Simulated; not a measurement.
# SnSb, r2SCAN: a self-consistent calculation at fixed positions

Program: an electronic-structure code (development build), plane waves with its own PAW datasets. The cell is a known structure type with other elements put in, at an estimated volume. It was generated, and needn't be a real material.

## Input

Lengths are in Å, energies in eV and positions fractional. Keys for the starting density, mixing and convergence are left out.

```yaml
crystal:
  lattice:
    - [2.053515, 3.556787, 0.0]
    - [-2.053515, 3.556787, 0.0]
    - [0.0, -2.371191, 3.685492]
  atoms:
    - { symbol: Sn, position: [0.0, 0.0, 0.0] }
    - { symbol: Sb, position: [0.5, 0.5, 0.5] }
kpoints:
  mp_grid: { grid: [5, 5, 5], shift: [0.0, 0.0, 0.0] }
magnetization:
  spin_polarized: false
scf:
  occupations: { method: fermi_dirac }
  lower_state_search: "off"
hamiltonian:
  pseudopotentials: { kind: paw }
  xc: r2scan
basis:
  ecutwfc: 500
```

## Result

- Free energy: -12537.5951 eV per cell, -6268.7975 eV per atom (its zero depends on the PAW datasets)
- Energy extrapolated to zero smearing: -12537.5745 eV per cell
- Valence electrons: 29
- k-points at the start of the run: 19
- Spin: not polarised

Electrons near each atom are the smooth valence density's integral over a sphere (radii in Å: Sn 1.40, Sb 1.40). The spheres may overlap, only waves up to 11 Å⁻¹ are summed, and the values aren't ionic charges.

| Atom | Electrons |
|---|---|
| Sn 1 | 12.21 |
| Sb 2 | 13.15 |

Long-wave Fourier components of the smooth valence density, as its integral over the cell times exp(-iG·r), in electrons:

| h k l | d, Å | Re | Im |
|---|---|---|---|
| 0 0 1 | 3.686 | -0.84 | 0.00 |
| 0 1 0 | 3.386 | -0.80 | 0.00 |
| 1 0 0 | 3.386 | -0.80 | 0.00 |
| 1 1 -1 | 3.386 | -0.80 | 0.00 |
| 0 1 -1 | 2.991 | 17.0 | 0.00 |
| 1 0 -1 | 2.991 | 17.0 | 0.00 |
| 1 1 0 | 2.991 | 17.0 | 0.00 |
| 0 1 1 | 2.183 | 12.3 | 0.00 |
| 1 0 1 | 2.183 | 12.3 | 0.00 |
| 1 1 -2 | 2.183 | 12.3 | 0.00 |
| 1 2 -1 | 2.054 | 11.4 | 0.00 |
| 1 -1 0 | 2.054 | 11.4 | 0.00 |
| 2 1 -1 | 2.054 | 11.4 | 0.00 |
| 0 1 -2 | 1.878 | -0.60 | 0.00 |

This state isn't known to be the ground state.
